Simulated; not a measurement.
# Pd8O8, PBE: a self-consistent calculation at fixed positions

Program: an electronic-structure code (development build), plane waves with its own PAW datasets. The cell is a known structure type with other elements put in, then strained and with its atoms displaced. It was generated, and needn't be a real material.

## Input

Lengths are in Å, energies in eV and positions fractional. Keys for the starting density, mixing and convergence are left out.

```yaml
crystal:
  lattice:
    - [5.4872, 0.026095, 0.066962]
    - [0.026095, 5.480307, 0.032016]
    - [0.066962, 0.032016, 5.525234]
  atoms:
    - { symbol: Pd, position: [0.999311, 0.984067, 0.977761] }
    - { symbol: Pd, position: [0.516763, 0.527058, 0.506612] }
    - { symbol: Pd, position: [0.242308, 0.992898, 0.509848] }
    - { symbol: Pd, position: [0.472317, 0.748956, 0.015474] }
    - { symbol: Pd, position: [0.758899, 0.01596, 0.492754] }
    - { symbol: Pd, position: [0.498566, 0.246417, 0.020009] }
    - { symbol: Pd, position: [0.996227, 0.499966, 0.756302] }
    - { symbol: Pd, position: [0.997445, 0.50772, 0.257766] }
    - { symbol: O, position: [0.262213, 0.264612, 0.223551] }
    - { symbol: O, position: [0.246235, 0.749716, 0.751454] }
    - { symbol: O, position: [0.773608, 0.726989, 0.243382] }
    - { symbol: O, position: [0.761733, 0.244825, 0.735024] }
    - { symbol: O, position: [0.752659, 0.74287, 0.765799] }
    - { symbol: O, position: [0.750518, 0.255385, 0.270493] }
    - { symbol: O, position: [0.242714, 0.268073, 0.758823] }
    - { symbol: O, position: [0.250494, 0.728683, 0.271544] }
kpoints:
  mp_grid: { grid: [4, 4, 3], shift: [0.5, 0.0, 0.0] }
magnetization:
  spin_polarized: false
scf:
  occupations: { method: fermi_dirac }
  lower_state_search: "off"
hamiltonian:
  pseudopotentials: { kind: paw }
  xc: pbe
basis:
  ecutwfc: 420
```

## Result

- Free energy: -60300.3721 eV per cell, -3768.7733 eV per atom (its zero depends on the PAW datasets)
- Energy extrapolated to zero smearing: -60300.2046 eV per cell
- Valence electrons: 192
- k-points at the start of the run: 24
- Spin: not polarised

Electrons near each atom are the smooth valence density's integral over a sphere (radii in Å: Pd 1.40, O 0.95). The spheres may overlap, only waves up to 11 Å⁻¹ are summed, and the values aren't ionic charges.

| Atom | Electrons |
|---|---|
| Pd 1 | 17.22 |
| Pd 2 | 17.22 |
| Pd 3 | 17.85 |
| Pd 4 | 17.99 |
| Pd 5 | 18.20 |
| Pd 6 | 18.27 |
| Pd 7 | 18.38 |
| Pd 8 | 18.67 |
| O 9 | 5.87 |
| O 10 | 5.81 |
| O 11 | 5.84 |
| O 12 | 5.78 |
| O 13 | 5.73 |
| O 14 | 5.84 |
| O 15 | 5.74 |
| O 16 | 5.86 |

Long-wave Fourier components of the smooth valence density, as the integral over the cell of the density times exp(-iG·r), in electrons:

| h k l | d, Å | Re | Im |
|---|---|---|---|
| 0 0 1 | 5.524 | -0.36 | -0.24 |
| 1 0 0 | 5.486 | 3.17 | -0.57 |
| 0 1 0 | 5.480 | -2.53 | 4.00 |
| 1 0 1 | 3.940 | -0.22 | 0.09 |
| 0 1 1 | 3.913 | -0.05 | 2.76 |
| 1 1 0 | 3.895 | 4.97 | -0.67 |
| 0 1 -1 | 3.868 | 0.26 | -2.92 |
| 1 -1 0 | 3.859 | -3.03 | -1.75 |
| 1 0 -1 | 3.846 | -2.37 | -9.45 |
| 1 1 1 | 3.222 | -0.66 | 6.87 |
| 1 -1 1 | 3.177 | 0.46 | 0.34 |
| 1 -1 -1 | 3.150 | 2.49 | -4.61 |
| 1 1 -1 | 3.146 | -7.31 | 2.84 |
| 0 0 2 | 2.762 | 10.3 | -0.14 |

This state isn't known to be the ground state.
